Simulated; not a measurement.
# Se2NdRb, r2SCAN: a self-consistent calculation at fixed positions

Program: an electronic-structure code (development build), plane waves with its own PAW datasets. The cell is disordered. It was generated, and needn't be a real material.

## Input

Lengths are in Å, energies in eV and positions fractional. Keys for the starting density, mixing and convergence are left out.

```yaml
crystal:
  lattice:
    - [6.297226, -0.509354, -1.211548]
    - [-0.509328, 5.549223, -0.054188]
    - [0.187893, 0.619825, 4.098738]
  atoms:
    - { symbol: Se, position: [0.797243, 0.502889, 0.661179] }
    - { symbol: Se, position: [0.596449, 0.656403, 0.08532] }
    - { symbol: Nd, position: [0.26459, 0.501662, 0.528034] }
    - { symbol: Rb, position: [0.017459, 0.995427, 0.028302] }
kpoints:
  mp_grid: { grid: [3, 4, 5], shift: [0.5, 0.0, 0.0] }
magnetization:
  spin_polarized: false
scf:
  occupations: { method: fermi_dirac }
  lower_state_search: standard
hamiltonian:
  pseudopotentials: { kind: paw }
  xc: r2scan
basis:
  ecutwfc: 500
```

## Result

- Free energy: -21578.1402 eV per cell, -5394.5350 eV per atom (its zero depends on the PAW datasets)
- Energy extrapolated to zero smearing: -21577.9378 eV per cell
- Valence electrons: 55
- k-points at the start of the run: 31
- Spin: not polarised

Electrons near each atom are the smooth valence density's integral over a sphere (radii in Å: Se 1.40, Nd 1.40, Rb 1.40). The spheres may overlap, only waves up to 11 Å⁻¹ are summed, and the values aren't ionic charges.

| Atom | Electrons |
|---|---|
| Se 1 | 15.00 |
| Se 2 | 15.05 |
| Nd 3 | 11.52 |
| Rb 4 | 7.50 |

Long-wave Fourier components of the smooth valence density, as its integral over the cell times exp(-iG·r), in electrons:

| h k l | d, Å | Re | Im |
|---|---|---|---|
| 1 0 0 | 6.286 | -1.64 | 10.3 |
| 0 1 0 | 5.460 | -25.9 | 12.4 |
| 1 -1 0 | 4.464 | 15.2 | 0.87 |
| 0 0 1 | 4.074 | 1.18 | 4.94 |
| 1 1 0 | 3.848 | 2.12 | -16.3 |
| 1 0 -1 | 3.650 | 0.21 | -0.15 |
| 0 1 1 | 3.457 | 17.8 | -0.46 |
| 1 -1 -1 | 3.336 | 4.74 | 10.7 |
| 1 0 1 | 3.227 | -9.60 | 13.0 |
| 2 0 0 | 3.143 | -7.62 | -3.74 |
| 0 1 -1 | 3.103 | 7.10 | 16.2 |
| 2 -1 0 | 2.918 | 8.74 | -5.71 |
| 1 1 -1 | 2.802 | 2.79 | -6.75 |
| 1 1 1 | 2.794 | 6.69 | -13.2 |

This state isn't known to be the ground state.
